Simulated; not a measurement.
# Na2Cu2P2O2, PBE: a self-consistent calculation at fixed positions

Program: an electronic-structure code (development build), plane waves with its own PAW datasets. The cell is a known structure type with other elements put in, at an estimated volume. It was generated, and needn't be a real material.

## Input

Lengths are in Å, energies in eV and positions fractional. Keys for the starting density, mixing and convergence are left out.

```yaml
crystal:
  lattice:
    - [3.722741, 0.0, 0.0]
    - [0.0, 3.722741, 0.0]
    - [0.0, 0.0, 8.096963]
  atoms:
    - { symbol: Na, position: [0.25, 0.25, 0.66522] }
    - { symbol: Na, position: [0.75, 0.75, 0.33478] }
    - { symbol: Cu, position: [0.75, 0.25, 0.0] }
    - { symbol: Cu, position: [0.25, 0.75, 0.0] }
    - { symbol: P, position: [0.25, 0.25, 0.1782] }
    - { symbol: P, position: [0.75, 0.75, 0.8218] }
    - { symbol: O, position: [0.75, 0.25, 0.5] }
    - { symbol: O, position: [0.25, 0.75, 0.5] }
kpoints:
  mp_grid: { grid: [5, 5, 3], shift: [0.0, 0.0, 0.5] }
magnetization:
  spin_polarized: false
scf:
  occupations: { method: fermi_dirac, width: 0.0656 }
  lower_state_search: "off"
hamiltonian:
  pseudopotentials: { kind: paw }
  xc: pbe
basis:
  ecutwfc: 420
```

## Result

- Free energy: -18864.4400 eV per cell, -2358.0550 eV per atom (its zero depends on the PAW datasets)
- Energy extrapolated to zero smearing: -18864.3948 eV per cell
- Valence electrons: 78
- k-points at the start of the run: 12
- Spin: not polarised

Electrons near each atom are the smooth valence density's integral over a sphere (radii in Å: Na 1.40, Cu 1.40, P 1.39, O 0.95). The spheres may overlap, only waves up to 11 Å⁻¹ are summed, and the values aren't ionic charges.

| Atom | Electrons |
|---|---|
| Na 1 | 8.54 |
| Na 2 | 8.54 |
| Cu 3 | 18.95 |
| Cu 4 | 18.95 |
| P 5 | 4.41 |
| P 6 | 4.41 |
| O 7 | 5.32 |
| O 8 | 5.32 |

Long-wave Fourier components of the smooth valence density, as its integral over the cell times exp(-iG·r), in electrons:

| h k l | d, Å | Re | Im |
|---|---|---|---|
| 0 0 1 | 8.097 | 19.8 | 0.00 |
| 0 0 2 | 4.048 | 32.1 | 0.00 |
| 0 1 1 | 3.382 | 8.15 | 0.00 |
| 0 1 -1 | 3.382 | -8.15 | 0.00 |
| 1 0 1 | 3.382 | 8.15 | 0.00 |
| 1 0 -1 | 3.382 | -8.15 | 0.00 |
| 0 1 2 | 2.740 | -13.4 | 0.00 |
| 0 1 -2 | 2.740 | 13.4 | 0.00 |
| 1 0 2 | 2.740 | -13.4 | 0.00 |
| 1 0 -2 | 2.740 | 13.4 | 0.00 |
| 0 0 3 | 2.699 | 29.6 | 0.00 |
| 1 1 0 | 2.632 | 20.2 | 0.00 |
| 1 -1 0 | 2.632 | -20.2 | 0.00 |
| 1 1 1 | 2.503 | 24.1 | 0.00 |

This state isn't known to be the ground state.
